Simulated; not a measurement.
# Dy4S4Te2, PBE: a self-consistent calculation at fixed positions

Program: an electronic-structure code (development build), plane waves with its own PAW datasets. The cell is a known structure type with other elements put in, at an estimated volume. It was generated, and needn't be a real material.

## Input

Lengths are in Å, energies in eV and positions fractional. Keys for the starting density, mixing and convergence are left out.

```yaml
crystal:
  lattice:
    - [2.24383503, 3.88643965, 0.0]
    - [6.73150508, -3.88643965, 0.0]
    - [0.0, 0.0, 7.49022143]
  atoms:
    - { symbol: Dy, position: [0.0, 0.3333, 0.26589], spin: 5.0 }
    - { symbol: Dy, position: [0.5, 0.8333, 0.26589], spin: -5.0 }
    - { symbol: Dy, position: [0.0, 0.6667, 0.73411], spin: 5.0 }
    - { symbol: Dy, position: [0.5, 0.1667, 0.73411], spin: -5.0 }
    - { symbol: S, position: [0.0, 0.3333, 0.63633], spin: 0.0 }
    - { symbol: S, position: [0.5, 0.8333, 0.63633], spin: 0.0 }
    - { symbol: S, position: [0.0, 0.6667, 0.36367], spin: 0.0 }
    - { symbol: S, position: [0.5, 0.1667, 0.36367], spin: 0.0 }
    - { symbol: Te, position: [0.0, 0.0, 0.0], spin: 0.0 }
    - { symbol: Te, position: [0.5, 0.5, 0.0], spin: 0.0 }
kpoints:
  mp_grid: { grid: [4, 3, 3], shift: [0.0, 0.0, 0.0] }
magnetization:
  spin_polarized: true
scf:
  occupations: { method: fermi_dirac }
hamiltonian:
  pseudopotentials: { kind: paw }
  xc: pbe
basis:
  ecutwfc: 420
```

## Result

- Free energy: -60007.4062 eV per cell, -6000.7406 eV per atom (its zero depends on the PAW datasets)
- Energy extrapolated to zero smearing: -60007.0648 eV per cell
- Valence electrons: 136
- k-points at the start of the run: 15
- Spin: collinear
- Total spin moment of the cell: about 0.0 μB

Electrons near each atom are the smooth valence density's integral over a sphere (radii in Å: Dy 1.40, S 1.32, Te 1.40). The spheres may overlap, only waves up to 11 Å⁻¹ are summed, and the values aren't ionic charges. The spin moments are the program's own, from other spheres that don't overlap.

| Atom | Electrons | Spin moment, μB |
|---|---|---|
| Dy 1 | 17.77 | 4.75 |
| Dy 2 | 17.77 | -4.75 |
| Dy 3 | 17.77 | 4.75 |
| Dy 4 | 17.77 | -4.75 |
| S 5 | 5.45 | -0.01 |
| S 6 | 5.45 | 0.01 |
| S 7 | 5.45 | -0.01 |
| S 8 | 5.45 | 0.01 |
| Te 9 | 14.20 | -0.02 |
| Te 10 | 14.20 | 0.02 |

Long-wave Fourier components of the smooth valence density, as its integral over the cell times exp(-iG·r), in electrons:

| h k l | d, Å | Re | Im |
|---|---|---|---|
| 0 0 1 | 7.490 | 7.83 | 0.00 |
| 1 1 0 | 3.886 | -14.0 | 0.00 |
| 1 -1 0 | 3.886 | -14.0 | 0.00 |
| 0 2 0 | 3.886 | -14.1 | 0.00 |
| 0 0 2 | 3.745 | -36.1 | 0.00 |
| 1 -1 1 | 3.450 | 66.8 | 0.00 |
| 1 -1 -1 | 3.450 | -10.3 | 0.00 |
| 1 1 1 | 3.450 | -10.3 | 0.00 |
| 1 1 -1 | 3.450 | 66.8 | 0.00 |
| 0 2 1 | 3.450 | 66.8 | 0.00 |
| 0 2 -1 | 3.450 | -10.3 | 0.00 |
| 1 1 2 | 2.697 | 40.9 | 0.00 |
| 1 1 -2 | 2.697 | 39.8 | 0.00 |
| 1 -1 2 | 2.697 | 39.8 | 0.00 |

This state isn't known to be the ground state. An open f shell has many self-consistent states, and a run often ends in a higher one.
